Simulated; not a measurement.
# Ge4As4, a composed functional: a self-consistent calculation at fixed positions

Program: an electronic-structure code (development build), plane waves with its own PAW datasets. The cell is a known structure type with other elements put in, then strained and with its atoms displaced. It was generated, and needn't be a real material.

## Input

Lengths are in Å, energies in eV and positions fractional. Keys for the starting density, mixing and convergence are left out.

```yaml
crystal:
  lattice:
    - [3.719855, -0.052774, -0.028976]
    - [-0.14709, 10.467153, 0.114503]
    - [-0.085931, 0.041806, 3.71131]
  atoms:
    - { symbol: Ge, position: [0.057527, 0.111422, 0.990143] }
    - { symbol: Ge, position: [0.443185, 0.6121, 0.531035] }
    - { symbol: Ge, position: [0.904255, 0.862865, 0.069916] }
    - { symbol: Ge, position: [0.53041, 0.371716, 0.404541] }
    - { symbol: As, position: [0.954571, 0.371553, 0.996248] }
    - { symbol: As, position: [0.457079, 0.861862, 0.533318] }
    - { symbol: As, position: [0.986032, 0.637273, 0.030773] }
    - { symbol: As, position: [0.490017, 0.14008, 0.513466] }
kpoints:
  mp_grid: { grid: [5, 2, 5], shift: [0.5, 0.5, 0.0] }
magnetization:
  spin_polarized: false
scf:
  occupations: { method: fermi_dirac }
  lower_state_search: "off"
hamiltonian:
  pseudopotentials: { kind: paw }
  xc:
    exchange: { pbe: { weight: 1.0, kappa: 0.615, mu: 0.1433 } }
    correlation: pbe
basis:
  ecutwfc: 420
```

## Result

- Free energy: -36286.6334 eV per cell, -4535.8292 eV per atom (its zero depends on the PAW datasets)
- Energy extrapolated to zero smearing: -36286.5831 eV per cell
- Valence electrons: 116
- k-points at the start of the run: 25
- Spin: not polarised

Electrons near each atom are the smooth valence density's integral over a sphere (radii in Å: Ge 1.40, As 1.40). The spheres may overlap, only waves up to 11 Å⁻¹ are summed, and the values aren't ionic charges.

| Atom | Electrons |
|---|---|
| Ge 1 | 12.98 |
| Ge 2 | 13.01 |
| Ge 3 | 13.13 |
| Ge 4 | 13.27 |
| As 5 | 14.24 |
| As 6 | 14.15 |
| As 7 | 14.21 |
| As 8 | 14.20 |

Long-wave Fourier components of the smooth valence density, as its integral over the cell times exp(-iG·r), in electrons:

| h k l | d, Å | Re | Im |
|---|---|---|---|
| 0 1 0 | 10.462 | -1.36 | 0.96 |
| 0 2 0 | 5.231 | -5.41 | 0.39 |
| 1 0 0 | 3.717 | -1.77 | 1.04 |
| 0 0 1 | 3.710 | 1.08 | -6.47 |
| 1 -1 0 | 3.534 | -0.77 | -5.05 |
| 0 1 1 | 3.521 | -1.66 | 3.95 |
| 0 3 0 | 3.487 | -2.38 | -2.59 |
| 0 1 -1 | 3.473 | 0.39 | -2.83 |
| 1 1 0 | 3.473 | -0.46 | -0.28 |
| 1 -2 0 | 3.070 | 14.8 | -0.18 |
| 0 2 1 | 3.058 | 9.33 | 2.01 |
| 0 2 -1 | 2.996 | -7.89 | -0.07 |
| 1 2 0 | 2.991 | -13.0 | -3.24 |
| 1 0 -1 | 2.667 | 61.7 | 12.9 |

This state isn't known to be the ground state.
